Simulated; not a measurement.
# Cu4H4, PBE: a self-consistent calculation at fixed positions

Program: an electronic-structure code (development build), plane waves with its own PAW datasets. The cell is strained, with displaced atoms. It was generated, and needn't be a real material.

## Input

Lengths are in Å, energies in eV and positions fractional. Keys for the starting density, mixing and convergence are left out.

```yaml
crystal:
  lattice:
    - [4.432402, 2.590085, 0.07156]
    - [-1.380417, 2.421989, -0.02427]
    - [0.076419, -0.000575, 4.735303]
  atoms:
    - { symbol: Cu, position: [0.165871, 0.498353, 0.992584] }
    - { symbol: Cu, position: [0.705166, 0.000774, 0.014718] }
    - { symbol: Cu, position: [0.320986, 0.98108, 0.490889] }
    - { symbol: Cu, position: [0.846606, 0.537801, 0.49191] }
    - { symbol: H, position: [0.165643, 0.475691, 0.392664] }
    - { symbol: H, position: [0.65976, 0.978696, 0.383522] }
    - { symbol: H, position: [0.333319, 0.981073, 0.861406] }
    - { symbol: H, position: [0.824409, 0.505689, 0.879425] }
kpoints:
  mp_grid: { grid: [4, 6, 4], shift: [0.5, 0.5, 0.0] }
magnetization:
  spin_polarized: false
scf:
  occupations: { method: fermi_dirac }
  lower_state_search: "off"
hamiltonian:
  pseudopotentials: { kind: paw }
  xc: pbe
basis:
  ecutwfc: 420
```

## Result

- Free energy: -26562.8426 eV per cell, -3320.3553 eV per atom (its zero depends on the PAW datasets)
- Energy extrapolated to zero smearing: -26562.8389 eV per cell
- Valence electrons: 80
- k-points at the start of the run: 48
- Spin: not polarised

Electrons near each atom are the smooth valence density's integral over a sphere (radii in Å: Cu 1.40, H 0.66). The spheres may overlap, only waves up to 11 Å⁻¹ are summed, and the values aren't ionic charges.

| Atom | Electrons |
|---|---|
| Cu 1 | 18.59 |
| Cu 2 | 18.70 |
| Cu 3 | 18.68 |
| Cu 4 | 18.65 |
| H 5 | 0.73 |
| H 6 | 0.72 |
| H 7 | 0.69 |
| H 8 | 0.74 |

Long-wave Fourier components of the smooth valence density, as the integral over the cell of the density times exp(-iG·r), in electrons:

| h k l | d, Å | Re | Im |
|---|---|---|---|
| 1 0 0 | 5.132 | 6.21 | 0.28 |
| 0 0 1 | 4.733 | -0.17 | -2.46 |
| 1 0 1 | 3.529 | 3.30 | 3.48 |
| 1 0 -1 | 3.432 | -0.54 | 2.12 |
| 0 1 0 | 2.787 | 0.30 | 4.88 |
| 2 0 0 | 2.566 | -32.3 | 4.12 |
| 1 1 0 | 2.461 | -25.5 | 2.61 |
| 1 -1 0 | 2.438 | -22.8 | 0.72 |
| 0 1 -1 | 2.420 | -0.53 | -2.84 |
| 0 1 1 | 2.384 | -0.15 | -6.55 |
| 0 0 2 | 2.367 | 50.9 | 3.75 |
| 2 0 1 | 2.283 | -4.69 | -36.4 |
| 2 0 -1 | 2.230 | -4.30 | -38.3 |
| 1 -1 1 | 2.193 | 2.01 | 43.0 |

This state isn't known to be the ground state.
